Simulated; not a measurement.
# Te4Si2, a composed functional: a self-consistent calculation at fixed positions

Program: an electronic-structure code (development build), plane waves with its own PAW datasets. The cell is a known structure type with other elements put in, at an estimated volume. It was generated, and needn't be a real material.

## Input

Lengths are in Å, energies in eV and positions fractional. Keys for the starting density, mixing and convergence are left out.

```yaml
crystal:
  lattice:
    - [0.0, 6.231296, 0.0]
    - [6.523388, 0.0, 0.0]
    - [3.261694, 3.115648, -5.279292]
  atoms:
    - { symbol: Te, position: [0.202, 0.121, 0.0] }
    - { symbol: Te, position: [0.798, 0.879, 0.0] }
    - { symbol: Te, position: [0.298, 0.621, 0.0] }
    - { symbol: Te, position: [0.702, 0.379, 0.0] }
    - { symbol: Si, position: [0.25, 0.25, 0.5] }
    - { symbol: Si, position: [0.75, 0.75, 0.5] }
kpoints:
  mp_grid: { grid: [4, 3, 4], shift: [0.0, 0.5, 0.0] }
magnetization:
  spin_polarized: false
scf:
  occupations: { method: gaussian, width: 0.1774 }
  lower_state_search: "off"
hamiltonian:
  pseudopotentials: { kind: paw }
  xc: { exchange: { pbe: 0.11, b88: 0.89 }, correlation: pbesol }
basis:
  ecutwfc: 420
```

## Result

- Free energy: -29312.4598 eV per cell, -4885.4100 eV per atom (its zero depends on the PAW datasets)
- Energy extrapolated to zero smearing: -29312.4266 eV per cell
- Valence electrons: 72
- k-points at the start of the run: 17
- Spin: not polarised

Electrons near each atom are the smooth valence density's integral over a sphere (radii in Å: Te 1.40, Si 1.40). The spheres may overlap, only waves up to 11 Å⁻¹ are summed, and the values aren't ionic charges.

| Atom | Electrons |
|---|---|
| Te 1 | 13.97 |
| Te 2 | 13.97 |
| Te 3 | 13.97 |
| Te 4 | 13.97 |
| Si 5 | 2.70 |
| Si 6 | 2.70 |

Long-wave Fourier components of the smooth valence density, as the integral over the cell of the density times exp(-iG·r), in electrons:

| h k l | d, Å | Re | Im |
|---|---|---|---|
| 0 0 1 | 5.279 | 47.3 | 0.00 |
| 1 1 1 | 4.506 | 14.8 | 0.00 |
| 1 -1 0 | 4.506 | 14.8 | 0.00 |
| 1 1 0 | 3.427 | 6.23 | 0.00 |
| 1 -1 -1 | 3.427 | 6.23 | 0.00 |
| 1 1 2 | 3.427 | 6.23 | 0.00 |
| 1 -1 1 | 3.427 | 6.23 | 0.00 |
| 0 2 1 | 3.262 | 4.52 | 0.00 |
| 2 0 1 | 3.116 | -29.6 | 0.00 |
| 1 2 1 | 2.787 | -33.4 | 0.00 |
| 1 2 2 | 2.787 | -33.4 | 0.00 |
| 1 -2 0 | 2.787 | 33.4 | 0.00 |
| 1 -2 -1 | 2.787 | 33.4 | 0.00 |
| 0 2 0 | 2.775 | 0.26 | 0.00 |

This state isn't known to be the ground state.
